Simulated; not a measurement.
# Ag2O2Ni, r2SCAN +U: a self-consistent calculation at fixed positions

Program: an electronic-structure code (development build), plane waves with its own PAW datasets. The cell is strained, with displaced atoms. It was generated, and needn't be a real material.

## Input

Lengths are in Å, energies in eV and positions fractional. Keys for the starting density, mixing and convergence are left out.

```yaml
crystal:
  lattice:
    - [2.958831, -0.006253, -0.019978]
    - [-1.484831, 2.573827, -0.012674]
    - [-1.536261, 0.787929, 8.10524]
  atoms:
    - { symbol: Ag, position: [0.178199, 0.692463, 0.625899] }
    - { symbol: Ag, position: [0.742779, 0.162575, 0.34792] }
    - { symbol: O, position: [0.395204, 0.603657, 0.117002] }
    - { symbol: O, position: [0.565091, 0.418169, 0.90217] }
    - { symbol: Ni, position: [0.977131, 0.931334, 0.981325] }
kpoints:
  mp_grid: { grid: [7, 7, 3], shift: [0.0, 0.0, 0.5] }
magnetization:
  spin_polarized: true
scf:
  occupations: { method: fermi_dirac }
hamiltonian:
  pseudopotentials: { kind: paw }
  xc: r2scan
  hubbard:
    projectors: all-electron-ortho-atomic
    sites: [{ species: Ni, l: d, u_eff: 5.65 }]
basis:
  ecutwfc: 500
```

## Result

- Free energy: -22183.7427 eV per cell, -4436.7485 eV per atom (its zero depends on the PAW datasets)
- Energy extrapolated to zero smearing: -22183.7157 eV per cell
- Valence electrons: 68
- k-points at the start of the run: 74
- Spin: collinear
- Total spin moment of the cell: about 1.0 μB

Electrons near each atom are the smooth valence density's integral over a sphere (radii in Å: Ag 1.40, O 0.95, Ni 1.38). The spheres may overlap, only waves up to 11 Å⁻¹ are summed, and the values aren't ionic charges. The spin moments are the program's own, from other spheres that don't overlap.

| Atom | Electrons | Spin moment, μB |
|---|---|---|
| Ag 1 | 18.00 | 0.00 |
| Ag 2 | 18.00 | -0.02 |
| O 3 | 5.62 | -0.23 |
| O 4 | 5.97 | -0.15 |
| Ni 5 | 19.38 | 1.21 |

Eigenvalues of the Hubbard occupation matrices (spin up; spin down):

- Ni 5 3d: 0.82 0.96 0.99 0.99 1.00; 0.17 0.24 0.98 0.99 1.00

Long-wave Fourier components of the smooth valence density, as the integral over the cell of the density times exp(-iG·r), in electrons:

| h k l | d, Å | Re | Im |
|---|---|---|---|
| 0 0 1 | 8.101 | 3.21 | -0.43 |
| 0 0 2 | 4.051 | 11.8 | 2.38 |
| 0 0 3 | 2.700 | 27.8 | 9.95 |
| 0 1 0 | 2.561 | 6.50 | 6.53 |
| 1 -1 -1 | 2.556 | 18.0 | -7.81 |
| 1 0 0 | 2.540 | 9.79 | 2.05 |
| 1 0 -1 | 2.515 | -9.40 | -3.31 |
| 1 -1 0 | 2.512 | -5.33 | 1.44 |
| 0 1 1 | 2.506 | -7.33 | -2.57 |
| 0 1 -1 | 2.382 | 17.4 | 9.06 |
| 1 -1 -2 | 2.369 | 13.4 | -11.1 |
| 1 0 1 | 2.341 | 16.1 | 6.64 |
| 1 0 -2 | 2.284 | 32.0 | 1.06 |
| 1 -1 1 | 2.269 | 34.0 | -3.18 |

This state isn't known to be the ground state.
